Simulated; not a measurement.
# CrSi2, PBE: a self-consistent calculation at fixed positions

Program: an electronic-structure code (development build), plane waves with its own PAW datasets. The cell is a known structure type with other elements put in, at an estimated volume. It was generated, and needn't be a real material.

## Input

Lengths are in Å, energies in eV and positions fractional. Keys for the starting density, mixing and convergence are left out.

```yaml
crystal:
  lattice:
    - [3.419555, 0.0, 0.0]
    - [-1.709778, 2.961427, 0.0]
    - [0.0, 0.0, 3.622189]
  atoms:
    - { symbol: Cr, position: [0.0, 0.0, 0.0] }
    - { symbol: Si, position: [0.3333, 0.6667, 0.5] }
    - { symbol: Si, position: [0.6666, 0.3333, 0.5] }
kpoints:
  mp_grid: { grid: [6, 6, 5], shift: [0.0, 0.0, 0.0] }
magnetization:
  spin_polarized: false
scf:
  occupations: { method: fermi_dirac }
  lower_state_search: "off"
hamiltonian:
  pseudopotentials: { kind: paw }
  xc: pbe
basis:
  ecutwfc: 420
```

## Result

- Free energy: -4644.6957 eV per cell, -1548.2319 eV per atom (its zero depends on the PAW datasets)
- Energy extrapolated to zero smearing: -4644.6180 eV per cell
- Valence electrons: 22
- k-points at the start of the run: 39
- Spin: not polarised

Electrons near each atom are the smooth valence density's integral over a sphere (radii in Å: Cr 1.40, Si 1.40). The spheres may overlap, only waves up to 11 Å⁻¹ are summed, and the values aren't ionic charges.

| Atom | Electrons |
|---|---|
| Cr 1 | 13.47 |
| Si 2 | 4.76 |
| Si 3 | 4.76 |

Long-wave Fourier components of the smooth valence density, as the integral over the cell of the density times exp(-iG·r), in electrons:

| h k l | d, Å | Re | Im |
|---|---|---|---|
| 0 0 1 | 3.622 | 6.99 | 0.00 |
| 0 1 0 | 2.961 | 8.24 | 0.00 |
| 1 0 0 | 2.961 | 8.24 | 0.00 |
| 1 -1 0 | 2.961 | 8.24 | 0.00 |
| 0 1 1 | 2.293 | 7.96 | 0.00 |
| 0 1 -1 | 2.293 | 7.96 | 0.00 |
| 1 0 1 | 2.293 | 7.96 | 0.00 |
| 1 0 -1 | 2.293 | 7.96 | 0.00 |
| 1 -1 1 | 2.293 | 7.96 | 0.00 |
| 1 -1 -1 | 2.293 | 7.96 | 0.00 |
| 0 0 2 | 1.811 | 5.80 | 0.00 |
| 1 -2 0 | 1.710 | 5.09 | 0.00 |
| 1 1 0 | 1.710 | 5.09 | 0.00 |
| 2 -1 0 | 1.710 | 5.09 | 0.00 |

This state isn't known to be the ground state. Spin polarisation was switched off, and a magnetic state may lie much lower.
